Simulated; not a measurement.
# K2Sb2Al2O7, PBE: a self-consistent calculation at fixed positions

Program: an electronic-structure code (development build), plane waves with its own PAW datasets. The cell is strained, with displaced atoms. It was generated, and needn't be a real material.

## Input

Lengths are in Å, energies in eV and positions fractional. Keys for the starting density, mixing and convergence are left out.

```yaml
crystal:
  lattice:
    - [5.646643, 0.145888, 0.06184]
    - [-2.696979, 4.638718, 0.135289]
    - [0.088328, 0.274125, 7.81523]
  atoms:
    - { symbol: K, position: [0.33001, 0.672523, 0.590159] }
    - { symbol: K, position: [0.66914, 0.320138, 0.405592] }
    - { symbol: Sb, position: [0.328559, 0.66336, 0.160145] }
    - { symbol: Sb, position: [0.670156, 0.335922, 0.840979] }
    - { symbol: Al, position: [0.00891, 0.003383, 0.207461] }
    - { symbol: Al, position: [0.995442, 0.985269, 0.782104] }
    - { symbol: O, position: [0.17006, 0.823352, 0.293617] }
    - { symbol: O, position: [0.175873, 0.330893, 0.290666] }
    - { symbol: O, position: [0.658566, 0.824655, 0.293985] }
    - { symbol: O, position: [0.843955, 0.1671, 0.702484] }
    - { symbol: O, position: [0.336463, 0.168533, 0.716807] }
    - { symbol: O, position: [0.839626, 0.664229, 0.71532] }
    - { symbol: O, position: [0.006567, 0.997319, 0.99587] }
kpoints:
  mp_grid: { grid: [4, 4, 3], shift: [0.0, 0.0, 0.5] }
magnetization:
  spin_polarized: false
scf:
  occupations: { method: fermi_dirac }
  lower_state_search: "off"
hamiltonian:
  pseudopotentials: { kind: paw }
  xc: pbe
basis:
  ecutwfc: 420
```

## Result

- Free energy: -21100.0001 eV per cell, -1623.0769 eV per atom (its zero depends on the PAW datasets)
- Energy extrapolated to zero smearing: -21100.0001 eV per cell
- Valence electrons: 96
- k-points at the start of the run: 26
- Spin: not polarised

Electrons near each atom are the smooth valence density's integral over a sphere (radii in Å: K 1.40, Sb 1.40, Al 1.40, O 0.95). The spheres may overlap, only waves up to 11 Å⁻¹ are summed, and the values aren't ionic charges.

| Atom | Electrons |
|---|---|
| K 1 | 7.87 |
| K 2 | 7.86 |
| Sb 3 | 13.99 |
| Sb 4 | 13.89 |
| Al 5 | 4.84 |
| Al 6 | 5.54 |
| O 7 | 5.88 |
| O 8 | 5.91 |
| O 9 | 5.76 |
| O 10 | 5.84 |
| O 11 | 5.81 |
| O 12 | 5.98 |
| O 13 | 5.89 |

Long-wave Fourier components of the smooth valence density, as the integral over the cell of the density times exp(-iG·r), in electrons:

| h k l | d, Å | Re | Im |
|---|---|---|---|
| 0 0 1 | 7.800 | -0.79 | 0.06 |
| 1 0 0 | 4.949 | -4.14 | -0.95 |
| 1 -1 0 | 4.729 | -5.63 | -0.24 |
| 0 1 0 | 4.698 | -4.73 | 0.19 |
| 1 0 1 | 4.284 | -15.0 | 0.95 |
| 0 1 1 | 4.154 | 21.7 | 0.48 |
| 1 0 -1 | 4.081 | 22.7 | -1.34 |
| 1 -1 -1 | 4.078 | -14.0 | -1.70 |
| 1 -1 1 | 4.011 | 23.6 | -0.70 |
| 0 1 -1 | 3.906 | -14.8 | -0.47 |
| 0 0 2 | 3.900 | -27.1 | 1.11 |
| 1 0 2 | 3.146 | -17.3 | -0.26 |
| 0 1 2 | 3.109 | 20.3 | 0.23 |
| 1 -1 -2 | 3.037 | -17.9 | 0.02 |

This state isn't known to be the ground state.
